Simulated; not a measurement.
# Ba2PWO6, PBE: a self-consistent calculation at fixed positions

Program: an electronic-structure code (development build), plane waves with its own PAW datasets. The cell is a known structure type with other elements put in, then strained and with its atoms displaced. It was generated, and needn't be a real material.

## Input

Lengths are in Å, energies in eV and positions fractional. Keys for the starting density, mixing and convergence are left out.

```yaml
crystal:
  lattice:
    - [-0.006513, 5.799671, 0.159672]
    - [5.807818, -0.006513, -0.073476]
    - [2.952638, 2.78361, -4.122233]
  atoms:
    - { symbol: Ba, position: [0.782519, 0.277281, 0.468095] }
    - { symbol: Ba, position: [0.252774, 0.760018, 0.482872] }
    - { symbol: P, position: [0.979148, 0.998257, 0.014444] }
    - { symbol: W, position: [0.47592, 0.466271, 0.019952] }
    - { symbol: O, position: [0.276404, 0.252192, 0.44103] }
    - { symbol: O, position: [0.691438, 0.760694, 0.531805] }
    - { symbol: O, position: [0.304298, 0.261073, 0.981694] }
    - { symbol: O, position: [0.246236, 0.730042, 0.987567] }
    - { symbol: O, position: [0.712532, 0.741109, 0.009214] }
    - { symbol: O, position: [0.752977, 0.279613, 0.995918] }
kpoints:
  mp_grid: { grid: [4, 4, 4], shift: [0.0, 0.0, 0.5] }
magnetization:
  spin_polarized: false
scf:
  occupations: { method: fermi_dirac }
  lower_state_search: "off"
hamiltonian:
  pseudopotentials: { kind: paw }
  xc: pbe
basis:
  ecutwfc: 420
```

## Result

- Free energy: -26448.5848 eV per cell, -2644.8585 eV per atom (its zero depends on the PAW datasets)
- Energy extrapolated to zero smearing: -26448.5265 eV per cell
- Valence electrons: 75
- k-points at the start of the run: 32
- Spin: not polarised

Electrons near each atom are the smooth valence density's integral over a sphere (radii in Å: Ba 1.40, P 1.39, W 1.40, O 0.95). The spheres may overlap, only waves up to 11 Å⁻¹ are summed, and the values aren't ionic charges.

| Atom | Electrons |
|---|---|
| Ba 1 | 7.40 |
| Ba 2 | 7.40 |
| P 3 | 4.15 |
| W 4 | 14.06 |
| O 5 | 5.83 |
| O 6 | 5.65 |
| O 7 | 5.88 |
| O 8 | 5.66 |
| O 9 | 5.64 |
| O 10 | 5.72 |

Long-wave Fourier components of the smooth valence density, as its integral over the cell times exp(-iG·r), in electrons:

| h k l | d, Å | Re | Im |
|---|---|---|---|
| 1 0 0 | 4.881 | -11.7 | -1.36 |
| 0 1 1 | 4.818 | -12.1 | -1.25 |
| 0 1 0 | 4.706 | -9.62 | -1.83 |
| 1 0 1 | 4.637 | -9.50 | -0.14 |
| 0 0 1 | 4.160 | 12.2 | -3.11 |
| 1 -1 0 | 4.104 | 10.9 | 0.29 |
| 1 1 1 | 4.099 | 11.6 | 5.21 |
| 1 -1 -1 | 3.007 | 7.71 | -1.14 |
| 1 1 0 | 2.950 | 6.26 | 0.93 |
| 0 2 1 | 2.903 | 5.72 | 1.40 |
| 2 0 1 | 2.897 | 6.27 | 3.54 |
| 1 1 2 | 2.889 | 6.39 | -0.01 |
| 1 -1 1 | 2.842 | 5.54 | -3.08 |
| 1 0 -1 | 2.556 | -4.01 | -1.05 |

This state isn't known to be the ground state.
